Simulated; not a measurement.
# Ti2Ge2Er2, PBE: a self-consistent calculation at fixed positions

Program: an electronic-structure code (development build), plane waves with its own PAW datasets. The cell is a known structure type with other elements put in, then strained and with its atoms displaced. It was generated, and needn't be a real material.

## Input

Lengths are in Å, energies in eV and positions fractional. Keys for the starting density, mixing and convergence are left out.

```yaml
crystal:
  lattice:
    - [4.062254, -0.039298, 0.011548]
    - [-0.039298, 4.088556, -0.054106]
    - [0.022017, -0.103158, 7.766199]
  atoms:
    - { symbol: Ti, position: [0.797987, 0.22758, 0.013792] }
    - { symbol: Ti, position: [0.227071, 0.755477, 0.996837] }
    - { symbol: Ge, position: [0.235658, 0.23299, 0.238628] }
    - { symbol: Ge, position: [0.692665, 0.693234, 0.747122] }
    - { symbol: Er, position: [0.223836, 0.272443, 0.661231] }
    - { symbol: Er, position: [0.752637, 0.702874, 0.321974] }
kpoints:
  mp_grid: { grid: [5, 5, 3], shift: [0.0, 0.0, 0.5] }
magnetization:
  spin_polarized: false
scf:
  occupations: { method: fermi_dirac }
  lower_state_search: "off"
hamiltonian:
  pseudopotentials: { kind: paw }
  xc: pbe
basis:
  ecutwfc: 420
```

## Result

- Free energy: -37764.2545 eV per cell, -6294.0424 eV per atom (its zero depends on the PAW datasets)
- Energy extrapolated to zero smearing: -37763.6539 eV per cell
- Valence electrons: 96
- k-points at the start of the run: 38
- Spin: not polarised

Electrons near each atom are the smooth valence density's integral over a sphere (radii in Å: Ti 1.40, Ge 1.40, Er 1.40). The spheres may overlap, only waves up to 11 Å⁻¹ are summed, and the values aren't ionic charges.

| Atom | Electrons |
|---|---|
| Ti 1 | 10.93 |
| Ti 2 | 10.89 |
| Ge 3 | 13.21 |
| Ge 4 | 13.10 |
| Er 5 | 20.06 |
| Er 6 | 20.04 |

Long-wave Fourier components of the smooth valence density, as its integral over the cell times exp(-iG·r), in electrons:

| h k l | d, Å | Re | Im |
|---|---|---|---|
| 0 0 1 | 7.764 | 3.03 | -1.74 |
| 0 1 0 | 4.087 | -8.65 | -1.14 |
| 1 0 0 | 4.062 | 4.09 | -0.75 |
| 0 0 2 | 3.882 | -22.6 | -5.06 |
| 0 1 -1 | 3.656 | -1.08 | 3.60 |
| 1 0 1 | 3.607 | 10.7 | -2.85 |
| 1 0 -1 | 3.591 | -5.95 | 3.07 |
| 0 1 1 | 3.578 | 10.8 | -1.79 |
| 1 -1 0 | 2.909 | 32.9 | 1.56 |
| 1 1 0 | 2.854 | -30.1 | -12.6 |
| 0 1 -2 | 2.853 | 32.4 | 0.07 |
| 1 0 2 | 2.814 | -18.4 | -4.64 |
| 1 0 -2 | 2.799 | 27.0 | -0.18 |
| 0 1 2 | 2.778 | -18.2 | -3.14 |

This state isn't known to be the ground state.
